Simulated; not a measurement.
# YAu, r2SCAN: a self-consistent calculation at fixed positions

Program: an electronic-structure code (development build), plane waves with its own PAW datasets. The cell is a known structure type with other elements put in, at an estimated volume. It was generated, and needn't be a real material.

## Input

Lengths are in Å, energies in eV and positions fractional. Keys for the starting density, mixing and convergence are left out.

```yaml
crystal:
  lattice:
    - [3.613758, 0.0, 0.0]
    - [0.0, 3.613758, 0.0]
    - [0.0, 0.0, 3.613758]
  atoms:
    - { symbol: "Y", position: [0.0, 0.0, 0.0] }
    - { symbol: Au, position: [0.5, 0.5, 0.5] }
kpoints:
  mp_grid: { grid: [5, 5, 5], shift: [0.0, 0.0, 0.0] }
magnetization:
  spin_polarized: false
scf:
  occupations: { method: gaussian, width: 0.1379 }
  lower_state_search: "off"
hamiltonian:
  pseudopotentials: { kind: paw }
  xc: r2scan
basis:
  ecutwfc: 500
```

## Result

- Free energy: -17025.1380 eV per cell, -8512.5690 eV per atom (its zero depends on the PAW datasets)
- Energy extrapolated to zero smearing: -17025.1320 eV per cell
- Valence electrons: 30
- k-points at the start of the run: 10
- Spin: not polarised

Electrons near each atom are the smooth valence density's integral over a sphere (radii in Å: Y 1.40, Au 1.40). The spheres may overlap, only waves up to 11 Å⁻¹ are summed, and the values aren't ionic charges.

| Atom | Electrons |
|---|---|
| Y 1 | 8.78 |
| Au 2 | 17.91 |

Long-wave Fourier components of the smooth valence density, as its integral over the cell times exp(-iG·r), in electrons:

| h k l | d, Å | Re | Im |
|---|---|---|---|
| 0 0 1 | 3.614 | -7.30 | 0.00 |
| 0 1 0 | 3.614 | -7.30 | 0.00 |
| 1 0 0 | 3.614 | -7.30 | 0.00 |
| 0 1 1 | 2.555 | 14.2 | 0.00 |
| 0 1 -1 | 2.555 | 14.2 | 0.00 |
| 1 0 1 | 2.555 | 14.2 | 0.00 |
| 1 0 -1 | 2.555 | 14.2 | 0.00 |
| 1 1 0 | 2.555 | 14.2 | 0.00 |
| 1 -1 0 | 2.555 | 14.2 | 0.00 |
| 1 1 1 | 2.086 | -4.27 | 0.00 |
| 1 1 -1 | 2.086 | -4.27 | 0.00 |
| 1 -1 1 | 2.086 | -4.27 | 0.00 |
| 1 -1 -1 | 2.086 | -4.27 | 0.00 |
| 0 0 2 | 1.807 | 8.04 | 0.00 |

This state isn't known to be the ground state.
